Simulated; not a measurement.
# Br8ZrGa2, PBE with spin-orbit coupling: a self-consistent calculation at fixed positions

Program: an electronic-structure code (development build), plane waves with its own PAW datasets. The cell is a known structure type with other elements put in, at an estimated volume. It was generated, and needn't be a real material.

## Input

Lengths are in Å, energies in eV and positions fractional. Keys for the starting density, mixing and convergence are left out.

```yaml
crystal:
  lattice:
    - [6.333435, 4.037003, 0.0]
    - [6.333435, -4.037003, 0.0]
    - [0.562181, 0.0, -7.191273]
  atoms:
    - { symbol: Br, position: [0.32913, 0.90189, 0.84934] }
    - { symbol: Br, position: [0.09811, 0.67087, 0.15066] }
    - { symbol: Br, position: [0.67087, 0.09811, 0.15066] }
    - { symbol: Br, position: [0.90189, 0.32913, 0.84934] }
    - { symbol: Br, position: [0.38762, 0.38762, 0.7043] }
    - { symbol: Br, position: [0.61238, 0.61238, 0.2957] }
    - { symbol: Zr, position: [0.0, 0.0, 0.0] }
    - { symbol: Br, position: [0.166, 0.166, 0.3671] }
    - { symbol: Br, position: [0.834, 0.834, 0.6329] }
    - { symbol: Ga, position: [0.21083, 0.21083, 0.6681] }
    - { symbol: Ga, position: [0.78917, 0.78917, 0.3319] }
kpoints:
  mp_grid: { grid: [3, 3, 3], shift: [0.5, 0.5, 0.0] }
magnetization:
  noncollinear: true
  spin_orbit: true
scf:
  occupations: { method: fermi_dirac }
hamiltonian:
  pseudopotentials: { kind: paw_fr }
  xc: pbe
basis:
  ecutwfc: 420
```

## Result

- Free energy: -34026.9662 eV per cell, -3093.3606 eV per atom (its zero depends on the PAW datasets)
- Energy extrapolated to zero smearing: -34026.8948 eV per cell
- Valence electrons: 94
- k-points at the start of the run: 10
- Spin: spinor wavefunctions, with every site's spin moment under 0.01 μB

Electrons near each atom are the smooth valence density's integral over a sphere (radii in Å: Br 1.40, Zr 1.40, Ga 1.40). The spheres may overlap, only waves up to 11 Å⁻¹ are summed, and the values aren't ionic charges.

| Atom | Electrons |
|---|---|
| Br 1 | 6.22 |
| Br 2 | 6.22 |
| Br 3 | 6.22 |
| Br 4 | 6.22 |
| Br 5 | 6.10 |
| Br 6 | 6.10 |
| Zr 7 | 10.28 |
| Br 8 | 6.12 |
| Br 9 | 6.12 |
| Ga 10 | 12.29 |
| Ga 11 | 12.29 |

Long-wave Fourier components of the smooth valence density, as its integral over the cell times exp(-iG·r), in electrons:

| h k l | d, Å | Re | Im |
|---|---|---|---|
| 0 0 1 | 7.191 | 0.89 | 0.00 |
| 0 1 0 | 6.803 | 16.7 | 0.00 |
| 1 0 0 | 6.803 | 16.7 | 0.00 |
| 1 1 0 | 6.314 | -11.8 | 0.00 |
| 0 1 1 | 5.049 | 28.0 | 0.00 |
| 1 0 1 | 5.049 | 28.0 | 0.00 |
| 1 1 1 | 4.939 | 31.4 | 0.00 |
| 0 1 -1 | 4.841 | -13.9 | 0.00 |
| 1 0 -1 | 4.841 | -13.9 | 0.00 |
| 1 1 -1 | 4.571 | 12.9 | 0.00 |
| 1 -1 0 | 4.037 | 30.2 | 0.00 |
| 1 2 0 | 3.733 | -11.8 | 0.00 |
| 2 1 0 | 3.733 | -11.8 | 0.00 |
| 0 0 2 | 3.596 | -14.7 | 0.00 |

This state isn't known to be the ground state.
